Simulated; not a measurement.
# In2Br2Mg, r2SCAN0: a self-consistent calculation at fixed positions

Program: an electronic-structure code (development build), plane waves with its own PAW datasets. The cell is a known structure type with other elements put in, at an estimated volume. It was generated, and needn't be a real material.

## Input

Lengths are in Å, energies in eV and positions fractional. Keys for the starting density, mixing and convergence are left out.

```yaml
crystal:
  lattice:
    - [4.377451, 0.0, 0.0]
    - [-2.188726, 3.790987, 0.0]
    - [0.0, 0.0, 7.540312]
  atoms:
    - { symbol: In, position: [0.33333, 0.66667, 0.3773] }
    - { symbol: In, position: [0.66667, 0.33333, 0.6227] }
    - { symbol: Br, position: [0.33333, 0.66667, 0.7346] }
    - { symbol: Br, position: [0.66667, 0.33333, 0.2654] }
    - { symbol: Mg, position: [0.0, 0.0, 0.0] }
kpoints:
  mp_grid: { grid: [3, 3, 2], shift: [0, 0, 0] }
magnetization:
  spin_polarized: false
scf:
  occupations: { method: fermi_dirac }
hamiltonian:
  pseudopotentials: { kind: paw }
  xc: r2scan0
basis:
  ecutwfc: 500
```

## Result

The hybrid ran on the mesh above. Its free energy and density were then corrected to a 5×5×3 mesh, by adding the change that an r2SCAN run showed between the two meshes.

- Free energy: -18730.3542 eV per cell, -3746.0708 eV per atom (its zero depends on the PAW datasets)
- Valence electrons: 50
- k-points at the start of the run: 6
- Spin: not polarised

Electrons near each atom are the smooth valence density's integral over a sphere (radii in Å: In 1.40, Br 1.40, Mg 1.40). The spheres may overlap, only waves up to 11 Å⁻¹ are summed, and the values aren't ionic charges.

| Atom | Electrons |
|---|---|
| In 1 | 11.63 |
| In 2 | 11.63 |
| Br 3 | 6.29 |
| Br 4 | 6.29 |
| Mg 5 | 8.71 |

Long-wave Fourier components of the smooth valence density, as its integral over the cell times exp(-iG·r), in electrons:

| h k l | d, Å | Re | Im |
|---|---|---|---|
| 0 0 1 | 7.540 | -8.73 | 0.00 |
| 1 0 0 | 3.791 | -5.26 | 0.00 |
| 1 -1 0 | 3.791 | -5.26 | 0.00 |
| 0 1 0 | 3.791 | -5.26 | 0.00 |
| 0 0 2 | 3.770 | 0.57 | 0.00 |
| 1 0 1 | 3.387 | 9.65 | 0.00 |
| 1 0 -1 | 3.387 | 17.8 | 0.00 |
| 1 -1 1 | 3.387 | 17.8 | 0.00 |
| 1 -1 -1 | 3.387 | 9.65 | 0.00 |
| 0 1 1 | 3.387 | 17.8 | 0.00 |
| 0 1 -1 | 3.387 | 9.65 | 0.00 |
| 0 1 2 | 2.673 | -2.37 | 0.00 |
| 0 1 -2 | 2.673 | 19.7 | 0.00 |
| 1 0 2 | 2.673 | 19.7 | 0.00 |

This state isn't known to be the ground state.
